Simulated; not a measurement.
# WSr2O6Co, PBE: a self-consistent calculation at fixed positions

Program: an electronic-structure code (development build), plane waves with its own PAW datasets. The cell matches entry 1541622 of the Crystallography Open Database, at 0.982 times its volume per atom.

## Input

Lengths are in Å, energies in eV and positions fractional. Keys for the starting density, mixing and convergence are left out.

```yaml
crystal:
  lattice:
    - [0.0, 3.928493, 3.928493]
    - [3.928493, 0.0, 3.928493]
    - [3.928493, 3.928493, 0.0]
  atoms:
    - { symbol: W, position: [0.0, 0.0, 0.0] }
    - { symbol: Sr, position: [0.25, 0.25, 0.25] }
    - { symbol: Sr, position: [0.75, 0.75, 0.75] }
    - { symbol: O, position: [0.75, 0.25, 0.25] }
    - { symbol: O, position: [0.25, 0.75, 0.25] }
    - { symbol: O, position: [0.25, 0.75, 0.75] }
    - { symbol: O, position: [0.75, 0.25, 0.75] }
    - { symbol: O, position: [0.25, 0.25, 0.75] }
    - { symbol: O, position: [0.75, 0.75, 0.25] }
    - { symbol: Co, position: [0.5, 0.5, 0.5] }
kpoints:
  mp_grid: { grid: [4, 4, 4], shift: [0.0, 0.0, 0.0] }
magnetization:
  spin_polarized: false
scf:
  occupations: { method: fermi_dirac }
  lower_state_search: "off"
hamiltonian:
  pseudopotentials: { kind: paw }
  xc: pbe
basis:
  ecutwfc: 420
```

## Result

- Free energy: -26011.7344 eV per cell, -2601.1734 eV per atom (its zero depends on the PAW datasets)
- Energy extrapolated to zero smearing: -26011.6711 eV per cell
- Valence electrons: 87
- k-points at the start of the run: 8
- Spin: not polarised

Electrons near each atom are the smooth valence density's integral over a sphere (radii in Å: W 1.40, Sr 1.40, O 0.95, Co 1.39). The spheres may overlap, only waves up to 11 Å⁻¹ are summed, and the values aren't ionic charges.

| Atom | Electrons |
|---|---|
| W 1 | 13.20 |
| Sr 2 | 8.04 |
| Sr 3 | 8.04 |
| O 4 | 5.73 |
| O 5 | 5.73 |
| O 6 | 5.73 |
| O 7 | 5.73 |
| O 8 | 5.73 |
| O 9 | 5.73 |
| Co 10 | 17.40 |

Long-wave Fourier components of the smooth valence density, as its integral over the cell times exp(-iG·r), in electrons:

| h k l | d, Å | Re | Im |
|---|---|---|---|
| 0 0 1 | 4.536 | -4.55 | 0.00 |
| 0 1 0 | 4.536 | -4.55 | 0.00 |
| 1 0 0 | 4.536 | -4.55 | 0.00 |
| 1 1 1 | 4.536 | -4.55 | 0.00 |
| 0 1 1 | 3.929 | 21.2 | 0.00 |
| 1 0 1 | 3.929 | 21.2 | 0.00 |
| 1 1 0 | 3.929 | 21.2 | 0.00 |
| 0 1 -1 | 2.778 | 18.4 | 0.00 |
| 1 0 -1 | 2.778 | 18.4 | 0.00 |
| 1 1 2 | 2.778 | 18.4 | 0.00 |
| 1 2 1 | 2.778 | 18.4 | 0.00 |
| 1 -1 0 | 2.778 | 18.4 | 0.00 |
| 2 1 1 | 2.778 | 18.4 | 0.00 |
| 0 1 2 | 2.369 | -5.67 | 0.00 |

This state isn't known to be the ground state.
